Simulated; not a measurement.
# Ta4O10, a composed functional: a self-consistent calculation at fixed positions

Program: an electronic-structure code (development build), plane waves with its own PAW datasets. The cell is strained, with displaced atoms. It was generated, and needn't be a real material.

## Input

Lengths are in Å, energies in eV and positions fractional. Keys for the starting density, mixing and convergence are left out.

```yaml
crystal:
  lattice:
    - [6.560931, 2.4911116, -0.00116332]
    - [6.56233487, -2.49480959, -0.00541501]
    - [1.4007081, -0.00508666, -5.50579832]
  atoms:
    - { symbol: Ta, position: [0.36004278, 0.92369245, 0.74420652] }
    - { symbol: Ta, position: [0.09581039, 0.62271044, 0.77182534] }
    - { symbol: Ta, position: [0.61622874, 0.10827261, 0.27922993] }
    - { symbol: Ta, position: [0.89562192, 0.38982342, 0.23132533] }
    - { symbol: O, position: [0.09292337, 0.88146856, 0.7593124] }
    - { symbol: O, position: [0.90531351, 0.09002312, 0.26916135] }
    - { symbol: O, position: [0.43052122, 0.35316964, 0.00995403] }
    - { symbol: O, position: [0.65733497, 0.55799662, 0.49580144] }
    - { symbol: O, position: [0.56081928, 0.6486865, 0.01423761] }
    - { symbol: O, position: [0.33123781, 0.44590468, 0.51221687] }
    - { symbol: O, position: [0.7352996, 0.86468699, 0.64510126] }
    - { symbol: O, position: [0.13855259, 0.27127318, 0.85100319] }
    - { symbol: O, position: [0.27346516, 0.12442911, 0.37004939] }
    - { symbol: O, position: [0.84849577, 0.7395773, 0.13817511] }
kpoints:
  mp_grid: { grid: [4, 4, 3], shift: [0.0, 0.5, 0.5] }
magnetization:
  spin_polarized: false
scf:
  occupations: { method: fermi_dirac }
  lower_state_search: "off"
hamiltonian:
  pseudopotentials: { kind: paw }
  xc: { exchange: r2scan, correlation: pbesol }
basis:
  ecutwfc: 500
```

## Result

- Free energy: -45541.4773 eV per cell, -3252.9627 eV per atom (its zero depends on the PAW datasets)
- Energy extrapolated to zero smearing: -45541.4773 eV per cell
- Valence electrons: 112
- k-points at the start of the run: 24
- Spin: not polarised

Electrons near each atom are the smooth valence density's integral over a sphere (radii in Å: Ta 1.40, O 0.95). The spheres may overlap, only waves up to 11 Å⁻¹ are summed, and the values aren't ionic charges.

| Atom | Electrons |
|---|---|
| Ta 1 | 11.48 |
| Ta 2 | 12.29 |
| Ta 3 | 11.60 |
| Ta 4 | 11.70 |
| O 5 | 5.86 |
| O 6 | 5.79 |
| O 7 | 5.81 |
| O 8 | 5.81 |
| O 9 | 5.78 |
| O 10 | 5.88 |
| O 11 | 5.82 |
| O 12 | 5.88 |
| O 13 | 5.79 |
| O 14 | 5.80 |

Long-wave Fourier components of the smooth valence density, as its integral over the cell times exp(-iG·r), in electrons:

| h k l | d, Å | Re | Im |
|---|---|---|---|
| 1 1 0 | 6.358 | -10.9 | 1.31 |
| 0 0 1 | 5.505 | -0.37 | 0.12 |
| 1 1 1 | 4.788 | -1.89 | -1.58 |
| 0 1 0 | 4.642 | -0.27 | 0.30 |
| 1 0 0 | 4.642 | 0.85 | -0.60 |
| 1 1 -1 | 3.731 | 1.62 | 0.30 |
| 0 1 1 | 3.721 | -26.8 | 2.57 |
| 1 0 1 | 3.715 | 27.8 | 1.59 |
| 1 0 -1 | 3.403 | -20.3 | -2.65 |
| 0 1 -1 | 3.398 | 16.3 | 1.02 |
| 1 2 0 | 3.230 | -0.61 | 0.82 |
| 2 1 0 | 3.229 | 0.96 | 0.73 |
| 2 2 0 | 3.179 | -25.9 | 2.09 |
| 2 2 1 | 3.105 | -0.14 | 0.22 |

This state isn't known to be the ground state.
